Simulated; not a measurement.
# CeCuGa3, a composed functional: a self-consistent calculation at fixed positions

Program: an electronic-structure code (development build), plane waves with its own PAW datasets. The cell is strained, with displaced atoms. It was generated, and needn't be a real material.

## Input

Lengths are in Å, energies in eV and positions fractional. Keys for the starting density, mixing and convergence are left out.

```yaml
crystal:
  lattice:
    - [0.019162, 4.339349, -0.004601]
    - [4.272869, 0.019162, 0.017629]
    - [2.124362, 2.184907, -5.160596]
  atoms:
    - { symbol: Ce, position: [0.12652, 0.120444, 0.742161] }
    - { symbol: Cu, position: [0.548895, 0.512389, 0.952611] }
    - { symbol: Ga, position: [0.914547, 0.381124, 0.243594] }
    - { symbol: Ga, position: [0.366699, 0.875855, 0.236426] }
    - { symbol: Ga, position: [0.772426, 0.716197, 0.499901] }
kpoints:
  mp_grid: { grid: [5, 5, 4], shift: [0.0, 0.0, 0.0] }
magnetization:
  spin_polarized: false
scf:
  occupations: { method: fermi_dirac, width: 0.0838 }
  lower_state_search: "off"
hamiltonian:
  pseudopotentials: { kind: paw }
  xc: { exchange: pbe, correlation: none }
basis:
  ecutwfc: 420
```

## Result

- Free energy: -24302.8009 eV per cell, -4860.5602 eV per atom (its zero depends on the PAW datasets)
- Energy extrapolated to zero smearing: -24302.7149 eV per cell
- Valence electrons: 70
- k-points at the start of the run: 51
- Spin: not polarised

Electrons near each atom are the smooth valence density's integral over a sphere (radii in Å: Ce 1.40, Cu 1.40, Ga 1.40). The spheres may overlap, only waves up to 11 Å⁻¹ are summed, and the values aren't ionic charges.

| Atom | Electrons |
|---|---|
| Ce 1 | 9.26 |
| Cu 2 | 18.70 |
| Ga 3 | 12.18 |
| Ga 4 | 12.17 |
| Ga 5 | 12.37 |

Long-wave Fourier components of the smooth valence density, as its integral over the cell times exp(-iG·r), in electrons:

| h k l | d, Å | Re | Im |
|---|---|---|---|
| 0 0 1 | 5.167 | 6.20 | -9.07 |
| 1 0 1 | 4.004 | -15.8 | -7.69 |
| 1 0 0 | 3.998 | -7.33 | 8.07 |
| 0 1 0 | 3.960 | -13.8 | 7.12 |
| 0 1 1 | 3.937 | -8.76 | -8.08 |
| 1 1 1 | 3.058 | 10.3 | 0.75 |
| 1 -1 0 | 3.031 | 9.24 | -5.29 |
| 1 0 2 | 2.701 | -17.3 | 9.20 |
| 1 0 -1 | 2.695 | -13.6 | -1.80 |
| 0 1 -1 | 2.693 | -13.6 | -5.78 |
| 0 1 2 | 2.671 | -15.8 | 3.07 |
| 1 1 0 | 2.637 | 2.28 | -25.8 |
| 1 1 2 | 2.627 | 4.40 | 22.1 |
| 1 -1 1 | 2.623 | 5.85 | 23.9 |

This state isn't known to be the ground state.
